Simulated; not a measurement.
# Ge8Rb4Li4, r2SCAN: a self-consistent calculation at fixed positions

Program: an electronic-structure code (development build), plane waves with its own PAW datasets. The cell is a known structure type with other elements put in, then strained and with its atoms displaced. It was generated, and needn't be a real material.

## Input

Lengths are in Å, energies in eV and positions fractional. Keys for the starting density, mixing and convergence are left out.

```yaml
crystal:
  lattice:
    - [8.656498, 0.082148, -0.134113]
    - [0.040426, 4.278422, -0.067629]
    - [-0.182891, -0.187411, 11.295848]
  atoms:
    - { symbol: Ge, position: [0.219569, 0.212817, 0.059714] }
    - { symbol: Ge, position: [0.25854, 0.689417, 0.55505] }
    - { symbol: Ge, position: [0.707434, 0.234085, 0.405825] }
    - { symbol: Ge, position: [0.767196, 0.789575, 0.915453] }
    - { symbol: Ge, position: [0.169596, 0.253014, 0.68184] }
    - { symbol: Ge, position: [0.357934, 0.68377, 0.172148] }
    - { symbol: Ge, position: [0.692356, 0.182973, 0.81649] }
    - { symbol: Ge, position: [0.821522, 0.758025, 0.32196] }
    - { symbol: Rb, position: [0.124437, 0.224668, 0.382823] }
    - { symbol: Rb, position: [0.374585, 0.759294, 0.826889] }
    - { symbol: Rb, position: [0.617237, 0.29804, 0.138022] }
    - { symbol: Rb, position: [0.885731, 0.705074, 0.603582] }
    - { symbol: Li, position: [0.510215, 0.285488, 0.615955] }
    - { symbol: Li, position: [0.973142, 0.724572, 0.134092] }
    - { symbol: Li, position: [0.982317, 0.272585, 0.857404] }
    - { symbol: Li, position: [0.473958, 0.731613, 0.393388] }
kpoints:
  mp_grid: { grid: [2, 4, 2], shift: [0.5, 0.0, 0.0] }
magnetization:
  spin_polarized: false
scf:
  occupations: { method: cold, width: 0.1789 }
  lower_state_search: "off"
hamiltonian:
  pseudopotentials: { kind: paw }
  xc: r2scan
basis:
  ecutwfc: 500
```

## Result

- Free energy: -48354.3411 eV per cell, -3022.1463 eV per atom (its zero depends on the PAW datasets)
- Energy extrapolated to zero smearing: -48354.3474 eV per cell
- Valence electrons: 160
- k-points at the start of the run: 8
- Spin: not polarised

Electrons near each atom are the smooth valence density's integral over a sphere (radii in Å: Ge 1.40, Rb 1.40, Li 1.40). The spheres may overlap, only waves up to 11 Å⁻¹ are summed, and the values aren't ionic charges.

| Atom | Electrons |
|---|---|
| Ge 1 | 12.69 |
| Ge 2 | 12.89 |
| Ge 3 | 12.91 |
| Ge 4 | 13.07 |
| Ge 5 | 12.89 |
| Ge 6 | 12.78 |
| Ge 7 | 13.12 |
| Ge 8 | 12.94 |
| Rb 9 | 7.54 |
| Rb 10 | 7.53 |
| Rb 11 | 7.57 |
| Rb 12 | 7.54 |
| Li 13 | 2.49 |
| Li 14 | 2.51 |
| Li 15 | 2.63 |
| Li 16 | 2.60 |

Long-wave Fourier components of the smooth valence density, as its integral over the cell times exp(-iG·r), in electrons:

| h k l | d, Å | Re | Im |
|---|---|---|---|
| 0 0 1 | 11.287 | -3.62 | 0.19 |
| 1 0 0 | 8.652 | -1.00 | 1.89 |
| 1 0 -1 | 6.973 | -13.8 | -2.17 |
| 1 0 1 | 6.766 | -8.15 | 6.78 |
| 0 0 2 | 5.644 | -4.20 | 4.21 |
| 1 0 -2 | 4.796 | 55.8 | -8.11 |
| 1 0 2 | 4.661 | -47.3 | -6.58 |
| 2 0 0 | 4.326 | -57.7 | -1.99 |
| 0 1 0 | 4.276 | -0.71 | -0.68 |
| 2 0 -1 | 4.082 | -11.4 | 7.86 |
| 0 1 -1 | 4.042 | -2.19 | -7.77 |
| 2 0 1 | 3.998 | 10.6 | -1.41 |
| 0 1 1 | 3.957 | 16.6 | 3.84 |
| 1 1 0 | 3.861 | 0.43 | 9.14 |

This state isn't known to be the ground state.
